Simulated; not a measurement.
# NaFeZr2F11, a composed functional: a self-consistent calculation at fixed positions

Program: an electronic-structure code (development build), plane waves with its own PAW datasets. The cell is a known structure type with other elements put in, then strained and with its atoms displaced. It was generated, and needn't be a real material.

## Input

Lengths are in Å, energies in eV and positions fractional. Keys for the starting density, mixing and convergence are left out.

```yaml
crystal:
  lattice:
    - [4.552799, 3.275994, 0.090052]
    - [4.60154, -3.341728, 0.09347]
    - [3.325114, -0.021347, -7.071789]
  atoms:
    - { symbol: Na, position: [0.029188, 0.003726, 0.000444] }
    - { symbol: Fe, position: [0.001513, 0.997189, 0.497571] }
    - { symbol: Zr, position: [0.520449, 0.483303, 0.780284] }
    - { symbol: Zr, position: [0.493843, 0.489913, 0.255464] }
    - { symbol: F, position: [0.498417, 0.491168, 0.512576] }
    - { symbol: F, position: [0.351547, 0.678245, 0.983691] }
    - { symbol: F, position: [0.659316, 0.312063, 0.997167] }
    - { symbol: F, position: [0.291691, 0.224799, 0.344959] }
    - { symbol: F, position: [0.727557, 0.747431, 0.659821] }
    - { symbol: F, position: [0.257022, 0.278246, 0.884143] }
    - { symbol: F, position: [0.694999, 0.744056, 0.106195] }
    - { symbol: F, position: [0.228349, 0.797011, 0.696464] }
    - { symbol: F, position: [0.186428, 0.761881, 0.306301] }
    - { symbol: F, position: [0.76559, 0.191179, 0.32276] }
    - { symbol: F, position: [0.814487, 0.227439, 0.694638] }
kpoints:
  mp_grid: { grid: [4, 4, 3], shift: [0.0, 0.5, 0.5] }
magnetization:
  spin_polarized: false
scf:
  occupations: { method: cold, width: 0.0519 }
  lower_state_search: "off"
hamiltonian:
  pseudopotentials: { kind: paw }
  xc: { exchange: { pbe: 0.72, rpw86: 0.28 }, correlation: pbesol }
basis:
  ecutwfc: 420
```

## Result

- Free energy: -23333.2840 eV per cell, -1555.5523 eV per atom (its zero depends on the PAW datasets)
- Energy extrapolated to zero smearing: -23333.2840 eV per cell
- Valence electrons: 126
- k-points at the start of the run: 24
- Spin: not polarised

Electrons near each atom are the smooth valence density's integral over a sphere (radii in Å: Na 1.40, Fe 1.40, Zr 1.40, F 0.96). The spheres may overlap, only waves up to 11 Å⁻¹ are summed, and the values aren't ionic charges.

| Atom | Electrons |
|---|---|
| Na 1 | 8.42 |
| Fe 2 | 15.16 |
| Zr 3 | 10.82 |
| Zr 4 | 10.63 |
| F 5 | 6.79 |
| F 6 | 6.78 |
| F 7 | 6.81 |
| F 8 | 6.73 |
| F 9 | 6.73 |
| F 10 | 6.75 |
| F 11 | 6.73 |
| F 12 | 6.71 |
| F 13 | 6.75 |
| F 14 | 6.77 |
| F 15 | 6.77 |

Long-wave Fourier components of the smooth valence density, as its integral over the cell times exp(-iG·r), in electrons:

| h k l | d, Å | Re | Im |
|---|---|---|---|
| 0 0 1 | 7.137 | -5.00 | 1.82 |
| 0 1 0 | 5.223 | -2.49 | -1.48 |
| 1 0 0 | 5.155 | -8.37 | -0.87 |
| 0 1 1 | 4.842 | -11.5 | -1.75 |
| 1 0 1 | 4.790 | -13.7 | -0.29 |
| 1 1 1 | 4.493 | -3.83 | -2.43 |
| 1 1 0 | 4.181 | 53.8 | -0.72 |
| 0 1 -1 | 3.782 | -7.05 | 2.82 |
| 1 0 -1 | 3.755 | -7.53 | -2.38 |
| 0 0 2 | 3.568 | 3.85 | 5.17 |
| 1 1 2 | 3.510 | 0.79 | 1.83 |
| 0 1 2 | 3.372 | 38.6 | -1.89 |
| 1 0 2 | 3.356 | 35.6 | -1.91 |
| 1 -1 0 | 3.309 | 32.8 | -1.50 |

This state isn't known to be the ground state.
